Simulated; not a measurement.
# BiOs, PBE: a self-consistent calculation at fixed positions

Program: an electronic-structure code (development build), plane waves with its own PAW datasets. The cell is a known structure type with other elements put in, at an estimated volume. It was generated, and needn't be a real material.

## Input

Lengths are in Å, energies in eV and positions fractional. Keys for the starting density, mixing and convergence are left out.

```yaml
crystal:
  lattice:
    - [3.683281, 0.0, 0.0]
    - [0.0, 3.683281, 0.0]
    - [0.0, 0.0, 3.683281]
  atoms:
    - { symbol: Bi, position: [0.5, 0.5, 0.5] }
    - { symbol: Os, position: [0.0, 0.0, 0.0] }
kpoints:
  mp_grid: { grid: [5, 5, 5], shift: [0.5, 0.5, 0.5] }
magnetization:
  spin_polarized: false
scf:
  occupations: { method: fermi_dirac }
  lower_state_search: "off"
hamiltonian:
  pseudopotentials: { kind: paw }
  xc: pbe
basis:
  ecutwfc: 420
```

## Result

- Free energy: -23778.1550 eV per cell, -11889.0775 eV per atom (its zero depends on the PAW datasets)
- Energy extrapolated to zero smearing: -23778.1103 eV per cell
- Valence electrons: 31
- k-points at the start of the run: 10
- Spin: not polarised

Electrons near each atom are the smooth valence density's integral over a sphere (radii in Å: Bi 1.40, Os 1.40). The spheres may overlap, only waves up to 11 Å⁻¹ are summed, and the values aren't ionic charges.

| Atom | Electrons |
|---|---|
| Bi 1 | 12.69 |
| Os 2 | 14.34 |

Long-wave Fourier components of the smooth valence density, as its integral over the cell times exp(-iG·r), in electrons:

| h k l | d, Å | Re | Im |
|---|---|---|---|
| 0 0 1 | 3.683 | 1.34 | 0.00 |
| 0 1 0 | 3.683 | 1.34 | 0.00 |
| 1 0 0 | 3.683 | 1.34 | 0.00 |
| 0 1 1 | 2.604 | 14.3 | 0.00 |
| 0 1 -1 | 2.604 | 14.3 | 0.00 |
| 1 0 1 | 2.604 | 14.3 | 0.00 |
| 1 0 -1 | 2.604 | 14.3 | 0.00 |
| 1 1 0 | 2.604 | 14.3 | 0.00 |
| 1 -1 0 | 2.604 | 14.3 | 0.00 |
| 1 1 1 | 2.127 | 0.78 | 0.00 |
| 1 1 -1 | 2.127 | 0.78 | 0.00 |
| 1 -1 1 | 2.127 | 0.78 | 0.00 |
| 1 -1 -1 | 2.127 | 0.78 | 0.00 |
| 0 0 2 | 1.842 | 8.05 | 0.00 |

This state isn't known to be the ground state.
